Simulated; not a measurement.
# BaMoP2O8, PBE: a self-consistent calculation at fixed positions

Program: an electronic-structure code (development build), plane waves with its own PAW datasets. The cell matches entry 1001653 of the Crystallography Open Database, at 0.997 times its volume per atom.

## Input

Lengths are in Å, energies in eV and positions fractional. Keys for the starting density, mixing and convergence are left out.

```yaml
crystal:
  lattice:
    - [4.101952, 2.63557, 0.0]
    - [4.101952, -2.63557, 0.0]
    - [0.650477, 0.0, -7.782108]
  atoms:
    - { symbol: Ba, position: [0.0, 0.0, 0.0] }
    - { symbol: Mo, position: [0.0, 0.0, 0.5] }
    - { symbol: P, position: [0.6294, 0.6294, 0.7101] }
    - { symbol: P, position: [0.3706, 0.3706, 0.2899] }
    - { symbol: O, position: [0.2852, 0.7632, 0.6877] }
    - { symbol: O, position: [0.2368, 0.7148, 0.3123] }
    - { symbol: O, position: [0.7148, 0.2368, 0.3123] }
    - { symbol: O, position: [0.7632, 0.2852, 0.6877] }
    - { symbol: O, position: [0.7652, 0.7652, 0.5608] }
    - { symbol: O, position: [0.2348, 0.2348, 0.4392] }
    - { symbol: O, position: [0.6862, 0.6862, 0.8878] }
    - { symbol: O, position: [0.3138, 0.3138, 0.1122] }
kpoints:
  mp_grid: { grid: [4, 4, 3], shift: [0.0, 0.0, 0.5] }
magnetization:
  spin_polarized: false
scf:
  occupations: { method: fermi_dirac }
  lower_state_search: "off"
hamiltonian:
  pseudopotentials: { kind: paw }
  xc: pbe
basis:
  ecutwfc: 420
```

## Result

- Free energy: -16964.3936 eV per cell, -1413.6995 eV per atom (its zero depends on the PAW datasets)
- Energy extrapolated to zero smearing: -16964.2609 eV per cell
- Valence electrons: 82
- k-points at the start of the run: 17
- Spin: not polarised

Electrons near each atom are the smooth valence density's integral over a sphere (radii in Å: Ba 1.40, Mo 1.40, P 1.39, O 0.95). The spheres may overlap, only waves up to 11 Å⁻¹ are summed, and the values aren't ionic charges.

| Atom | Electrons |
|---|---|
| Ba 1 | 7.32 |
| Mo 2 | 13.14 |
| P 3 | 9.89 |
| P 4 | 9.89 |
| O 5 | 5.93 |
| O 6 | 5.93 |
| O 7 | 5.93 |
| O 8 | 5.93 |
| O 9 | 5.94 |
| O 10 | 5.94 |
| O 11 | 5.90 |
| O 12 | 5.90 |

Long-wave Fourier components of the smooth valence density, as its integral over the cell times exp(-iG·r), in electrons:

| h k l | d, Å | Re | Im |
|---|---|---|---|
| 0 0 1 | 7.782 | -17.0 | 0.00 |
| 0 1 0 | 4.430 | 7.43 | 0.00 |
| 1 0 0 | 4.430 | 7.43 | 0.00 |
| 1 1 0 | 4.088 | 17.0 | 0.00 |
| 0 1 1 | 3.927 | -20.5 | 0.00 |
| 1 0 1 | 3.927 | -20.5 | 0.00 |
| 0 0 2 | 3.891 | 4.72 | 0.00 |
| 0 1 -1 | 3.777 | 6.33 | 0.00 |
| 1 0 -1 | 3.777 | 6.33 | 0.00 |
| 1 1 1 | 3.750 | 6.15 | 0.00 |
| 1 1 -1 | 3.501 | -20.8 | 0.00 |
| 0 1 2 | 2.991 | 12.7 | 0.00 |
| 1 0 2 | 2.991 | 12.7 | 0.00 |
| 1 1 2 | 2.943 | -6.06 | 0.00 |

This state isn't known to be the ground state.
